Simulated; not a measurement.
# P6Cu4O8, PBE +U: a self-consistent calculation at fixed positions

Program: an electronic-structure code (development build), plane waves with its own PAW datasets. The cell is a known structure type with other elements put in, at an estimated volume. It was generated, and needn't be a real material.

## Input

Lengths are in Å, energies in eV and positions fractional. Keys for the starting density, mixing and convergence are left out.

```yaml
crystal:
  lattice:
    - [5.31025477, 1.4831986, 0.0]
    - [-5.31025477, 4.44959377, 0.0]
    - [-1.54001623, 1.48319759, -6.77379427]
  atoms:
    - { symbol: P, position: [0.25, 0.75, 0.5] }
    - { symbol: P, position: [0.75, 0.25, 0.5] }
    - { symbol: P, position: [0.477, 0.885, 0.868] }
    - { symbol: P, position: [0.977, 0.385, 0.868] }
    - { symbol: P, position: [0.023, 0.615, 0.132] }
    - { symbol: P, position: [0.523, 0.115, 0.132] }
    - { symbol: Cu, position: [0.1049, 0.056, 0.7271] }
    - { symbol: Cu, position: [0.6049, 0.556, 0.7271] }
    - { symbol: Cu, position: [0.3951, 0.444, 0.2729] }
    - { symbol: Cu, position: [0.8951, 0.944, 0.2729] }
    - { symbol: O, position: [0.17855, 0.38855, 0.6558] }
    - { symbol: O, position: [0.67855, 0.88855, 0.6558] }
    - { symbol: O, position: [0.32145, 0.11145, 0.3442] }
    - { symbol: O, position: [0.82145, 0.61145, 0.3442] }
    - { symbol: O, position: [0.47405, 0.78235, 0.1789] }
    - { symbol: O, position: [0.97405, 0.28235, 0.1789] }
    - { symbol: O, position: [0.02595, 0.71765, 0.8211] }
    - { symbol: O, position: [0.52595, 0.21765, 0.8211] }
kpoints:
  mp_grid: { grid: [4, 3, 3], shift: [0.5, 0.0, 0.5] }
magnetization:
  spin_polarized: true
scf:
  occupations: { method: fermi_dirac, width: 0.0107 }
hamiltonian:
  pseudopotentials: { kind: paw }
  xc: pbe
  hubbard:
    projectors: all-electron-ortho-atomic
    sites: [{ species: Cu, l: d, u_eff: 1.58 }]
basis:
  ecutwfc: 420
```

## Result

- Free energy: -35547.9684 eV per cell, -1974.8871 eV per atom (its zero depends on the PAW datasets)
- Energy extrapolated to zero smearing: -35547.9666 eV per cell
- Valence electrons: 154
- k-points at the start of the run: 18
- Spin: collinear, with every site's spin moment under 0.01 μB

Electrons near each atom are the smooth valence density's integral over a sphere (radii in Å: P 1.39, Cu 1.40, O 0.95). The spheres may overlap, only waves up to 11 Å⁻¹ are summed, and the values aren't ionic charges.

| Atom | Electrons |
|---|---|
| P 1 | 4.14 |
| P 2 | 4.14 |
| P 3 | 4.55 |
| P 4 | 4.55 |
| P 5 | 4.55 |
| P 6 | 4.55 |
| Cu 7 | 18.79 |
| Cu 8 | 18.79 |
| Cu 9 | 18.79 |
| Cu 10 | 18.79 |
| O 11 | 5.62 |
| O 12 | 5.62 |
| O 13 | 5.62 |
| O 14 | 5.62 |
| O 15 | 5.63 |
| O 16 | 5.63 |
| O 17 | 5.63 |
| O 18 | 5.63 |

Long-wave Fourier components of the smooth valence density, as its integral over the cell times exp(-iG·r), in electrons:

| h k l | d, Å | Re | Im |
|---|---|---|---|
| 0 0 1 | 6.774 | -10.3 | 0.00 |
| 1 -1 0 | 5.178 | 44.8 | 0.00 |
| 1 -1 -1 | 4.640 | -31.9 | 0.00 |
| 1 -1 1 | 3.734 | 0.79 | 0.00 |
| 0 0 2 | 3.387 | -74.0 | 0.00 |
| 1 -1 -2 | 3.175 | -75.3 | 0.00 |
| 1 1 0 | 2.825 | 13.4 | 0.00 |
| 0 2 1 | 2.825 | 13.4 | 0.00 |
| 1 1 1 | 2.757 | 28.1 | 0.00 |
| 0 2 0 | 2.757 | 28.1 | 0.00 |
| 2 -2 -1 | 2.620 | -23.1 | 0.00 |
| 2 -2 0 | 2.589 | 22.5 | 0.00 |
| 1 -1 2 | 2.584 | -31.1 | 0.00 |
| 1 1 -1 | 2.481 | -27.6 | 0.00 |

This state isn't known to be the ground state.
